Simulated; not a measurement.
# ReOF, r2SCAN: a self-consistent calculation at fixed positions

Program: an electronic-structure code (development build), plane waves with its own PAW datasets. The system is an isolated atom, molecule or cluster in a periodic box.

## Input

Lengths are in Å, energies in eV and positions fractional. Keys for the starting density, mixing and convergence are left out.

```yaml
crystal:
  lattice:
    - [14.711381, 0.0, 0.0]
    - [0.0, 12.078414, 0.0]
    - [0.0, 0.0, 13.254985]
  atoms:
    - { symbol: Re, position: [0.475272917, 0.516248631, 0.438232124], spin: -2.0 }
    - { symbol: O, position: [0.394848076, 0.519079229, 0.561767876] }
    - { symbol: F, position: [0.605151924, 0.480920771, 0.469867698] }
kpoints:
  mp_grid: { grid: [1, 1, 1], shift: [0.0, 0.0, 0.0] }
magnetization:
  spin_polarized: true
scf:
  occupations: { method: gaussian, width: 0.0467 }
  lower_state_search: "off"
hamiltonian:
  pseudopotentials: { kind: paw }
  xc: r2scan
basis:
  ecutwfc: 500
```

## Result

- Free energy: -12251.7564 eV per cell, -4083.9188 eV per atom (its zero depends on the PAW datasets)
- Valence electrons: 28
- Spin: collinear
- Total spin moment of the cell: about -4.0 μB

Electrons near each atom are the smooth valence density's integral over a sphere (radii in Å: Re 1.40, O 0.95, F 0.96). The spheres may overlap, only waves up to 11 Å⁻¹ are summed, and the values aren't ionic charges. The spin moments are the program's own, from other spheres that don't overlap.

| Atom | Electrons | Spin moment, μB |
|---|---|---|
| Re 1 | 13.13 | -1.72 |
| O 2 | 5.40 | -0.09 |
| F 3 | 6.66 | -0.07 |

Long-wave Fourier components of the smooth valence density, as its integral over the cell times exp(-iG·r), in electrons:

| h k l | d, Å | Re | Im |
|---|---|---|---|
| 1 0 0 | 14.711 | -24.4 | -1.64 |
| 0 0 1 | 13.255 | -25.7 | -4.20 |
| 0 1 0 | 12.078 | -27.0 | 1.30 |
| 1 0 1 | 9.847 | 23.7 | 5.42 |
| 1 0 -1 | 9.847 | 20.9 | -3.03 |
| 1 1 0 | 9.335 | 24.7 | 0.26 |
| 1 -1 0 | 9.335 | 22.3 | 2.80 |
| 0 1 1 | 8.928 | 24.8 | 2.90 |
| 0 1 -1 | 8.928 | 24.7 | -5.12 |
| 1 1 1 | 7.632 | -24.2 | -4.06 |
| 1 1 -1 | 7.632 | -21.0 | 4.04 |
| 1 -1 1 | 7.632 | -21.6 | -6.22 |
| 1 -1 -1 | 7.632 | -19.1 | 1.83 |
| 2 0 0 | 7.356 | 15.4 | 3.09 |

This state isn't known to be the ground state.
